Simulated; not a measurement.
# NbS2, HSE06: a self-consistent calculation at fixed positions

Program: an electronic-structure code (development build), plane waves with its own PAW datasets. The cell is a known structure type with other elements put in, at an estimated volume. It was generated, and needn't be a real material.

## Input

Lengths are in Å, energies in eV and positions fractional. Keys for the starting density, mixing and convergence are left out.

```yaml
crystal:
  lattice:
    - [0.0, 3.082856, 3.082856]
    - [3.082856, 0.0, 3.082856]
    - [3.082856, 3.082856, 0.0]
  atoms:
    - { symbol: Nb, position: [0.0, 0.0, 0.0], spin: 1.0 }
    - { symbol: S, position: [0.25, 0.25, 0.25] }
    - { symbol: S, position: [0.75, 0.75, 0.75] }
kpoints:
  mp_grid: { grid: [5, 5, 5], shift: [0, 0, 0] }
magnetization:
  spin_polarized: true
scf:
  occupations: { method: methfessel_paxton, width: 0.1079 }
hamiltonian:
  pseudopotentials: { kind: paw }
  xc: hse06
basis:
  ecutwfc: 420
```

## Result

- Free energy: -6361.2825 eV per cell, -2120.4275 eV per atom (its zero depends on the PAW datasets)
- Energy extrapolated to zero smearing: -6361.2824 eV per cell
- Valence electrons: 25
- k-points at the start of the run: 10
- Spin: collinear
- Total spin moment of the cell: about 1.0 μB

Electrons near each atom are the smooth valence density's integral over a sphere (radii in Å: Nb 1.40, S 1.32). The spheres may overlap, only waves up to 11 Å⁻¹ are summed, and the values aren't ionic charges. The spin moments are the program's own, from other spheres that don't overlap.

| Atom | Electrons | Spin moment, μB |
|---|---|---|
| Nb 1 | 11.00 | 0.84 |
| S 2 | 5.41 | -0.08 |
| S 3 | 5.41 | -0.08 |

Long-wave Fourier components of the smooth valence density, as the integral over the cell of the density times exp(-iG·r), in electrons:

| h k l | d, Å | Re | Im |
|---|---|---|---|
| 0 0 1 | 3.560 | 7.86 | 0.00 |
| 0 1 0 | 3.560 | 7.86 | 0.00 |
| 1 0 0 | 3.560 | 7.86 | 0.00 |
| 1 1 1 | 3.560 | 7.86 | 0.00 |
| 0 1 1 | 3.083 | 1.25 | 0.00 |
| 1 0 1 | 3.083 | 1.25 | 0.00 |
| 1 1 0 | 3.083 | 1.40 | 0.00 |
| 1 -1 0 | 2.180 | 6.49 | 0.00 |
| 0 1 -1 | 2.180 | 6.72 | 0.00 |
| 1 0 -1 | 2.180 | 6.72 | 0.00 |
| 1 1 2 | 2.180 | 6.49 | 0.00 |
| 1 2 1 | 2.180 | 6.72 | 0.00 |
| 2 1 1 | 2.180 | 6.72 | 0.00 |
| 1 -1 1 | 1.859 | 3.06 | 0.00 |

This state isn't known to be the ground state.
